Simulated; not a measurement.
# Nb4Ni4Si4, r2SCAN: a self-consistent calculation at fixed positions

Program: an electronic-structure code (development build), plane waves with its own PAW datasets. The cell is a known structure type with other elements put in, at an estimated volume. It was generated, and needn't be a real material.

## Input

Lengths are in Å, energies in eV and positions fractional. Keys for the starting density, mixing and convergence are left out.

```yaml
crystal:
  lattice:
    - [6.010385, 0.0, 0.0]
    - [0.0, 3.630702, 0.0]
    - [0.0, 0.0, 6.921392]
  atoms:
    - { symbol: Nb, position: [0.025, 0.25, 0.82161] }
    - { symbol: Nb, position: [0.475, 0.75, 0.32161] }
    - { symbol: Nb, position: [0.525, 0.25, 0.67839] }
    - { symbol: Nb, position: [0.975, 0.75, 0.17839] }
    - { symbol: Ni, position: [0.14461, 0.25, 0.4399] }
    - { symbol: Ni, position: [0.35539, 0.75, 0.9399] }
    - { symbol: Ni, position: [0.64461, 0.25, 0.0601] }
    - { symbol: Ni, position: [0.85539, 0.75, 0.5601] }
    - { symbol: Si, position: [0.2666, 0.25, 0.1243] }
    - { symbol: Si, position: [0.2334, 0.75, 0.6243] }
    - { symbol: Si, position: [0.7666, 0.25, 0.3757] }
    - { symbol: Si, position: [0.7334, 0.75, 0.8757] }
kpoints:
  mp_grid: { grid: [3, 5, 3], shift: [0.0, 0.0, 0.0] }
magnetization:
  spin_polarized: false
scf:
  occupations: { method: fermi_dirac, width: 0.0577 }
  lower_state_search: "off"
hamiltonian:
  pseudopotentials: { kind: paw }
  xc: r2scan
basis:
  ecutwfc: 500
```

## Result

- Free energy: -44200.3983 eV per cell, -3683.3665 eV per atom (its zero depends on the PAW datasets)
- Energy extrapolated to zero smearing: -44200.3560 eV per cell
- Valence electrons: 140
- k-points at the start of the run: 12
- Spin: not polarised

Electrons near each atom are the smooth valence density's integral over a sphere (radii in Å: Nb 1.40, Ni 1.38, Si 1.40). The spheres may overlap, only waves up to 11 Å⁻¹ are summed, and the values aren't ionic charges.

| Atom | Electrons |
|---|---|
| Nb 1 | 11.56 |
| Nb 2 | 11.56 |
| Nb 3 | 11.56 |
| Nb 4 | 11.56 |
| Ni 5 | 18.40 |
| Ni 6 | 18.40 |
| Ni 7 | 18.40 |
| Ni 8 | 18.40 |
| Si 9 | 4.30 |
| Si 10 | 4.30 |
| Si 11 | 4.30 |
| Si 12 | 4.30 |

Long-wave Fourier components of the smooth valence density, as its integral over the cell times exp(-iG·r), in electrons:

| h k l | d, Å | Re | Im |
|---|---|---|---|
| 1 0 1 | 4.538 | -20.3 | 0.00 |
| 1 0 -1 | 4.538 | -20.3 | 0.00 |
| 0 0 2 | 3.461 | 22.9 | 0.00 |
| 0 1 1 | 3.215 | 1.79 | 0.00 |
| 0 1 -1 | 3.215 | -1.79 | 0.00 |
| 2 0 0 | 3.005 | 8.05 | 0.00 |
| 1 0 2 | 2.999 | 28.4 | 0.00 |
| 1 0 -2 | 2.999 | -28.4 | 0.00 |
| 1 1 1 | 2.835 | 34.5 | 0.00 |
| 1 1 -1 | 2.835 | 34.5 | 0.00 |
| 1 -1 1 | 2.835 | -34.5 | 0.00 |
| 1 -1 -1 | 2.835 | -34.5 | 0.00 |
| 2 0 1 | 2.757 | -11.4 | 0.00 |
| 2 0 -1 | 2.757 | 11.4 | 0.00 |

This state isn't known to be the ground state.
